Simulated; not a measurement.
# Si2RhCl2, PBE: a self-consistent calculation at fixed positions

Program: an electronic-structure code (development build), plane waves with its own PAW datasets. The cell is a known structure type with other elements put in, then strained and with its atoms displaced. It was generated, and needn't be a real material.

## Input

Lengths are in Å, energies in eV and positions fractional. Keys for the starting density, mixing and convergence are left out.

```yaml
crystal:
  lattice:
    - [-0.132671, 4.191122, -0.144055]
    - [4.216073, -0.132671, -0.112384]
    - [2.171239, 2.195269, -4.841576]
  atoms:
    - { symbol: Si, position: [0.33388, 0.339645, 0.248502] }
    - { symbol: Si, position: [0.627539, 0.652007, 0.739963] }
    - { symbol: Rh, position: [0.919793, 0.034693, 0.968213] }
    - { symbol: Cl, position: [0.778597, 0.210719, 0.506976] }
    - { symbol: Cl, position: [0.242794, 0.678959, 0.533526] }
kpoints:
  mp_grid: { grid: [5, 5, 4], shift: [0.0, 0.0, 0.5] }
magnetization:
  spin_polarized: false
scf:
  occupations: { method: gaussian, width: 0.0383 }
  lower_state_search: "off"
hamiltonian:
  pseudopotentials: { kind: paw }
  xc: pbe
basis:
  ecutwfc: 420
```

## Result

- Free energy: -9828.1524 eV per cell, -1965.6305 eV per atom (its zero depends on the PAW datasets)
- Energy extrapolated to zero smearing: -9828.1507 eV per cell
- Valence electrons: 39
- k-points at the start of the run: 50
- Spin: not polarised

Electrons near each atom are the smooth valence density's integral over a sphere (radii in Å: Si 1.40, Rh 1.40, Cl 1.28). The spheres may overlap, only waves up to 11 Å⁻¹ are summed, and the values aren't ionic charges.

| Atom | Electrons |
|---|---|
| Si 1 | 3.45 |
| Si 2 | 3.62 |
| Rh 3 | 15.95 |
| Cl 4 | 6.56 |
| Cl 5 | 6.42 |

Long-wave Fourier components of the smooth valence density, as its integral over the cell times exp(-iG·r), in electrons:

| h k l | d, Å | Re | Im |
|---|---|---|---|
| 0 0 1 | 4.699 | 3.46 | 4.06 |
| 1 0 1 | 3.923 | 6.70 | 7.98 |
| 0 1 1 | 3.923 | 10.0 | -0.41 |
| 0 1 0 | 3.758 | 9.54 | -3.08 |
| 1 0 0 | 3.719 | 9.84 | 5.73 |
| 1 -1 0 | 3.066 | 3.88 | 10.2 |
| 1 1 1 | 2.870 | 4.51 | 4.16 |
| 1 0 2 | 2.598 | 6.23 | 7.60 |
| 0 1 2 | 2.584 | 10.2 | 1.82 |
| 1 -1 1 | 2.581 | 10.2 | 4.68 |
| 1 -1 -1 | 2.555 | 13.1 | 3.06 |
| 1 1 2 | 2.552 | 12.6 | 6.04 |
| 0 1 -1 | 2.446 | 9.52 | -3.14 |
| 1 0 -1 | 2.424 | 7.97 | 2.54 |

This state isn't known to be the ground state.
